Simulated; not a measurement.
# Mo6S8In, a composed functional: a self-consistent calculation at fixed positions

Program: an electronic-structure code (development build), plane waves with its own PAW datasets. The cell is a known structure type with other elements put in, then strained and with its atoms displaced. It was generated, and needn't be a real material.

## Input

Lengths are in Å, energies in eV and positions fractional. Keys for the starting density, mixing and convergence are left out.

```yaml
crystal:
  lattice:
    - [6.555121, 0.06499, 0.171901]
    - [0.110748, 6.79044, 0.029002]
    - [0.218103, 0.075333, 6.357173]
  atoms:
    - { symbol: Mo, position: [0.23187, 0.554191, 0.434629] }
    - { symbol: Mo, position: [0.406645, 0.232542, 0.574395] }
    - { symbol: Mo, position: [0.566906, 0.417908, 0.243695] }
    - { symbol: Mo, position: [0.775418, 0.448105, 0.567328] }
    - { symbol: Mo, position: [0.610519, 0.76267, 0.469996] }
    - { symbol: Mo, position: [0.422208, 0.603187, 0.746925] }
    - { symbol: S, position: [0.749907, 0.160463, 0.357646] }
    - { symbol: S, position: [0.363512, 0.750605, 0.132971] }
    - { symbol: S, position: [0.10841, 0.366357, 0.727104] }
    - { symbol: S, position: [0.241856, 0.874486, 0.627973] }
    - { symbol: S, position: [0.638985, 0.249293, 0.877678] }
    - { symbol: S, position: [0.857919, 0.634047, 0.279996] }
    - { symbol: In, position: [0.99398, 0.983212, 0.013693] }
    - { symbol: S, position: [0.251247, 0.259732, 0.264984] }
    - { symbol: S, position: [0.729614, 0.780711, 0.753766] }
kpoints:
  mp_grid: { grid: [3, 3, 3], shift: [0.5, 0.5, 0.0] }
magnetization:
  spin_polarized: false
scf:
  occupations: { method: gaussian, width: 0.082 }
  lower_state_search: "off"
hamiltonian:
  pseudopotentials: { kind: paw }
  xc: { exchange: r2scan, correlation: pbe }
basis:
  ecutwfc: 500
```

## Result

- Free energy: -42667.4939 eV per cell, -2844.4996 eV per atom (its zero depends on the PAW datasets)
- Energy extrapolated to zero smearing: -42667.4806 eV per cell
- Valence electrons: 145
- k-points at the start of the run: 14
- Spin: not polarised

Electrons near each atom are the smooth valence density's integral over a sphere (radii in Å: Mo 1.40, S 1.32, In 1.40). The spheres may overlap, only waves up to 11 Å⁻¹ are summed, and the values aren't ionic charges.

| Atom | Electrons |
|---|---|
| Mo 1 | 13.19 |
| Mo 2 | 13.01 |
| Mo 3 | 13.15 |
| Mo 4 | 13.20 |
| Mo 5 | 13.64 |
| Mo 6 | 13.17 |
| S 7 | 5.64 |
| S 8 | 5.42 |
| S 9 | 5.66 |
| S 10 | 5.55 |
| S 11 | 5.41 |
| S 12 | 5.91 |
| In 13 | 11.19 |
| S 14 | 5.75 |
| S 15 | 5.92 |

Long-wave Fourier components of the smooth valence density, as its integral over the cell times exp(-iG·r), in electrons:

| h k l | d, Å | Re | Im |
|---|---|---|---|
| 0 1 0 | 6.788 | -29.8 | 1.88 |
| 1 0 0 | 6.543 | -26.7 | 1.38 |
| 0 0 1 | 6.349 | -34.9 | 1.85 |
| 1 1 0 | 4.772 | 17.5 | 0.20 |
| 1 0 1 | 4.700 | 22.1 | -2.30 |
| 0 1 1 | 4.672 | 20.9 | 1.48 |
| 1 -1 0 | 4.652 | 18.1 | 0.56 |
| 0 1 -1 | 4.602 | 26.9 | -1.66 |
| 1 0 -1 | 4.426 | 14.1 | 2.32 |
| 1 1 1 | 3.919 | 24.9 | -0.81 |
| 1 -1 1 | 3.812 | 1.08 | -2.41 |
| 1 1 -1 | 3.719 | 12.7 | 5.19 |
| 1 -1 -1 | 3.696 | 11.8 | 1.15 |
| 0 2 0 | 3.394 | -2.94 | 2.01 |

This state isn't known to be the ground state.
